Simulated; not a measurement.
# Ca2Se2, PBE: a self-consistent calculation at fixed positions

Program: an electronic-structure code (development build), plane waves with its own PAW datasets. The cell is strained, with displaced atoms. It was generated, and needn't be a real material.

## Input

Lengths are in Å, energies in eV and positions fractional. Keys for the starting density, mixing and convergence are left out.

```yaml
crystal:
  lattice:
    - [-2.975731, 0.001222, 2.991365]
    - [2.965325, -0.004772, 2.980959]
    - [-0.005994, 5.953385, -0.00355]
  atoms:
    - { symbol: Ca, position: [0.962629, 0.989898, 0.008171] }
    - { symbol: Ca, position: [0.506299, 0.505483, 0.505237] }
    - { symbol: Se, position: [0.976021, 0.030126, 0.496135] }
    - { symbol: Se, position: [0.501475, 0.486857, 0.999263] }
kpoints:
  mp_grid: { grid: [4, 4, 3], shift: [0.5, 0.0, 0.5] }
magnetization:
  spin_polarized: false
scf:
  occupations: { method: fermi_dirac }
  lower_state_search: "off"
hamiltonian:
  pseudopotentials: { kind: paw }
  xc: pbe
basis:
  ecutwfc: 420
```

## Result

- Free energy: -14579.9018 eV per cell, -3644.9755 eV per atom (its zero depends on the PAW datasets)
- Energy extrapolated to zero smearing: -14579.9018 eV per cell
- Valence electrons: 52
- k-points at the start of the run: 24
- Spin: not polarised

Electrons near each atom are the smooth valence density's integral over a sphere (radii in Å: Ca 1.40, Se 1.40). The spheres may overlap, only waves up to 11 Å⁻¹ are summed, and the values aren't ionic charges.

| Atom | Electrons |
|---|---|
| Ca 1 | 8.43 |
| Ca 2 | 8.42 |
| Se 3 | 15.16 |
| Se 4 | 15.16 |

Long-wave Fourier components of the smooth valence density, as its integral over the cell times exp(-iG·r), in electrons:

| h k l | d, Å | Re | Im |
|---|---|---|---|
| 0 0 1 | 5.953 | 0.00 | -0.44 |
| 1 0 0 | 4.219 | -0.34 | 4.05 |
| 0 1 0 | 4.205 | -0.20 | -2.87 |
| 1 0 1 | 3.443 | -11.3 | -1.34 |
| 1 0 -1 | 3.442 | -11.6 | 0.39 |
| 0 1 -1 | 3.438 | -11.1 | 2.32 |
| 0 1 1 | 3.431 | -11.2 | 0.58 |
| 1 1 0 | 2.986 | 32.7 | 1.60 |
| 0 0 2 | 2.977 | 32.9 | -0.30 |
| 1 -1 0 | 2.970 | 32.1 | 3.55 |
| 1 1 -1 | 2.671 | -0.31 | 3.26 |
| 1 1 1 | 2.668 | -0.16 | 2.69 |
| 1 -1 1 | 2.660 | 0.59 | -3.66 |
| 1 -1 -1 | 2.656 | 0.33 | -3.11 |

This state isn't known to be the ground state.
